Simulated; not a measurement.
# F6In2Sc2, PBE: a self-consistent calculation at fixed positions

Program: an electronic-structure code (development build), plane waves with its own PAW datasets. The cell is a slab in vacuum. It was generated, and needn't be a real material.

## Input

Lengths are in Å, energies in eV and positions fractional. Keys for the starting density, mixing and convergence are left out.

```yaml
crystal:
  lattice:
    - [5.56566, 0.0, 0.0]
    - [-2.789016, -4.826323, 0.0]
    - [0.0, 0.0, 16.99156]
  atoms:
    - { symbol: F, position: [0.043688, 0.663793, 0.307171] }
    - { symbol: F, position: [0.744037, 0.956277, 0.30748] }
    - { symbol: F, position: [0.331629, 0.242507, 0.306638] }
    - { symbol: F, position: [0.373205, 0.906891, 0.127447] }
    - { symbol: F, position: [0.661548, 0.623571, 0.13286] }
    - { symbol: F, position: [0.093089, 0.344946, 0.130711] }
    - { symbol: In, position: [0.036984, 0.953064, 0.307369] }
    - { symbol: In, position: [0.377996, 0.620169, 0.133466] }
    - { symbol: Sc, position: [0.045773, 0.969051, 0.04249] }
    - { symbol: Sc, position: [0.698882, 0.290314, 0.218969] }
kpoints:
  mp_grid: { grid: [4, 4, 1], shift: [0.5, 0.0, 0.0] }
magnetization:
  spin_polarized: false
scf:
  occupations: { method: fermi_dirac }
  lower_state_search: "off"
hamiltonian:
  pseudopotentials: { kind: paw }
  xc: pbe
basis:
  ecutwfc: 420
```

## Result

- Free energy: -20295.4203 eV per cell, -2029.5420 eV per atom (its zero depends on the PAW datasets)
- Energy extrapolated to zero smearing: -20295.1884 eV per cell
- Valence electrons: 90
- k-points at the start of the run: 8
- Spin: not polarised

Electrons near each atom are the smooth valence density's integral over a sphere (radii in Å: F 0.96, In 1.40, Sc 1.40). The spheres may overlap, only waves up to 11 Å⁻¹ are summed, and the values aren't ionic charges.

| Atom | Electrons |
|---|---|
| F 1 | 6.96 |
| F 2 | 6.94 |
| F 3 | 6.97 |
| F 4 | 7.00 |
| F 5 | 7.07 |
| F 6 | 7.08 |
| In 7 | 14.74 |
| In 8 | 15.64 |
| Sc 9 | 9.27 |
| Sc 10 | 9.33 |

Long-wave Fourier components of the smooth valence density, as its integral over the cell times exp(-iG·r), in electrons:

| h k l | d, Å | Re | Im |
|---|---|---|---|
| 0 0 1 | 16.992 | 23.4 | -69.4 |
| 0 0 2 | 8.496 | -27.6 | -19.7 |
| 0 0 3 | 5.664 | 4.25 | -3.14 |
| 0 1 0 | 4.826 | 8.58 | 6.88 |
| 1 -1 0 | 4.824 | 11.6 | -1.33 |
| 1 0 0 | 4.819 | 7.98 | -7.31 |
| 0 1 1 | 4.643 | -0.57 | 0.64 |
| 0 1 -1 | 4.643 | -6.73 | 9.40 |
| 1 -1 1 | 4.641 | 0.47 | 1.01 |
| 1 -1 -1 | 4.641 | 3.59 | 12.4 |
| 1 0 1 | 4.636 | -6.66 | -10.1 |
| 1 0 -1 | 4.636 | -0.88 | -2.14 |
| 0 0 4 | 4.248 | -14.4 | -24.8 |
| 0 1 2 | 4.197 | 5.02 | 18.9 |

This state isn't known to be the ground state.
